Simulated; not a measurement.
# TiTe, PBE +U: a self-consistent calculation at fixed positions

Program: an electronic-structure code (development build), plane waves with its own PAW datasets. The cell is a known structure type with other elements put in, at an estimated volume. It was generated, and needn't be a real material.

## Input

Lengths are in Å, energies in eV and positions fractional. Keys for the starting density, mixing and convergence are left out.

```yaml
crystal:
  lattice:
    - [0.0, 2.98465745, 2.98465745]
    - [2.98465745, 0.0, 2.98465745]
    - [2.98465745, 2.98465745, 0.0]
  atoms:
    - { symbol: Ti, position: [0.0, 0.0, 0.0], spin: 2.0 }
    - { symbol: Te, position: [0.5, 0.5, 0.5] }
kpoints:
  mp_grid: { grid: [5, 5, 5], shift: [0.0, 0.0, 0.0] }
magnetization:
  spin_polarized: true
scf:
  occupations: { method: gaussian, width: 0.0868 }
hamiltonian:
  pseudopotentials: { kind: paw }
  xc: pbe
  hubbard:
    projectors: all-electron-ortho-atomic
    sites: [{ species: Ti, l: d, u_eff: 4.7 }]
basis:
  ecutwfc: 420
```

## Result

- Free energy: -9478.2873 eV per cell, -4739.1437 eV per atom (its zero depends on the PAW datasets)
- Energy extrapolated to zero smearing: -9478.2873 eV per cell
- Valence electrons: 28
- k-points at the start of the run: 63 (the crystal's symmetry wasn't imposed)
- Spin: collinear
- Total spin moment of the cell: about 2.0 μB

Electrons near each atom are the smooth valence density's integral over a sphere (radii in Å: Ti 1.40, Te 1.40). The spheres may overlap, only waves up to 11 Å⁻¹ are summed, and the values aren't ionic charges. The spin moments are the program's own, from other spheres that don't overlap.

| Atom | Electrons | Spin moment, μB |
|---|---|---|
| Ti 1 | 10.52 | 1.74 |
| Te 2 | 14.30 | -0.03 |

Eigenvalues of the Hubbard occupation matrices (spin up; spin down):

- Ti 1 3d: 0.04 0.14 0.14 0.99 0.99; 0.02 0.02 0.03 0.12 0.12

Long-wave Fourier components of the smooth valence density, as its integral over the cell times exp(-iG·r), in electrons:

| h k l | d, Å | Re | Im |
|---|---|---|---|
| 0 0 1 | 3.446 | -2.57 | 0.00 |
| 0 1 0 | 3.446 | -2.53 | 0.00 |
| 1 0 0 | 3.446 | -2.57 | 0.00 |
| 1 1 1 | 3.446 | -2.57 | 0.00 |
| 0 1 1 | 2.985 | 16.6 | 0.00 |
| 1 0 1 | 2.985 | 16.6 | 0.00 |
| 1 1 0 | 2.985 | 16.6 | 0.00 |
| 0 1 -1 | 2.111 | 11.7 | 0.00 |
| 1 0 -1 | 2.111 | 11.6 | 0.00 |
| 1 1 2 | 2.111 | 11.6 | 0.00 |
| 1 2 1 | 2.111 | 11.7 | 0.00 |
| 1 -1 0 | 2.111 | 11.7 | 0.00 |
| 2 1 1 | 2.111 | 11.6 | 0.00 |
| 0 1 2 | 1.800 | -0.95 | 0.00 |

This state isn't known to be the ground state.
